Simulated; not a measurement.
# LaHg3B2, PBE: a self-consistent calculation at fixed positions

Program: an electronic-structure code (development build), plane waves with its own PAW datasets. The cell is a known structure type with other elements put in, at an estimated volume. It was generated, and needn't be a real material.

## Input

Lengths are in Å, energies in eV and positions fractional. Keys for the starting density, mixing and convergence are left out.

```yaml
crystal:
  lattice:
    - [3.016765, 5.225185, 0.0]
    - [-3.016765, 5.225185, 0.0]
    - [0.0, 0.0, 3.579982]
  atoms:
    - { symbol: La, position: [0.0, 0.0, 0.0] }
    - { symbol: Hg, position: [0.5, 0.5, 0.5] }
    - { symbol: Hg, position: [0.5, 0.0, 0.5] }
    - { symbol: Hg, position: [0.0, 0.5, 0.5] }
    - { symbol: B, position: [0.3333, 0.3334, 0.0] }
    - { symbol: B, position: [0.6666, 0.6667, 0.0] }
kpoints:
  mp_grid: { grid: [4, 4, 5], shift: [0.0, 0.0, 0.5] }
magnetization:
  spin_polarized: false
scf:
  occupations: { method: fermi_dirac }
  lower_state_search: "off"
hamiltonian:
  pseudopotentials: { kind: paw }
  xc: pbe
basis:
  ecutwfc: 420
```

## Result

- Free energy: -47998.4415 eV per cell, -7999.7403 eV per atom (its zero depends on the PAW datasets)
- Energy extrapolated to zero smearing: -47998.3976 eV per cell
- Valence electrons: 77
- k-points at the start of the run: 21
- Spin: not polarised

Electrons near each atom are the smooth valence density's integral over a sphere (radii in Å: La 1.40, Hg 1.40, B 1.15). The spheres may overlap, only waves up to 11 Å⁻¹ are summed, and the values aren't ionic charges.

| Atom | Electrons |
|---|---|
| La 1 | 8.19 |
| Hg 2 | 18.73 |
| Hg 3 | 18.73 |
| Hg 4 | 18.73 |
| B 5 | 2.44 |
| B 6 | 2.44 |

Long-wave Fourier components of the smooth valence density, as its integral over the cell times exp(-iG·r), in electrons:

| h k l | d, Å | Re | Im |
|---|---|---|---|
| 0 1 0 | 5.225 | -11.7 | 0.00 |
| 1 0 0 | 5.225 | -11.7 | 0.00 |
| 1 1 0 | 5.225 | -11.7 | 0.00 |
| 0 0 1 | 3.580 | -34.1 | 0.00 |
| 1 -1 0 | 3.017 | -5.89 | 0.00 |
| 1 2 0 | 3.017 | -5.89 | 0.00 |
| 2 1 0 | 3.017 | -5.89 | 0.00 |
| 0 1 1 | 2.953 | 14.8 | 0.00 |
| 0 1 -1 | 2.953 | 14.8 | 0.00 |
| 1 0 1 | 2.953 | 14.8 | 0.00 |
| 1 0 -1 | 2.953 | 14.8 | 0.00 |
| 1 1 1 | 2.953 | 14.8 | 0.00 |
| 1 1 -1 | 2.953 | 14.8 | 0.00 |
| 0 2 0 | 2.613 | 34.9 | 0.00 |

This state isn't known to be the ground state.
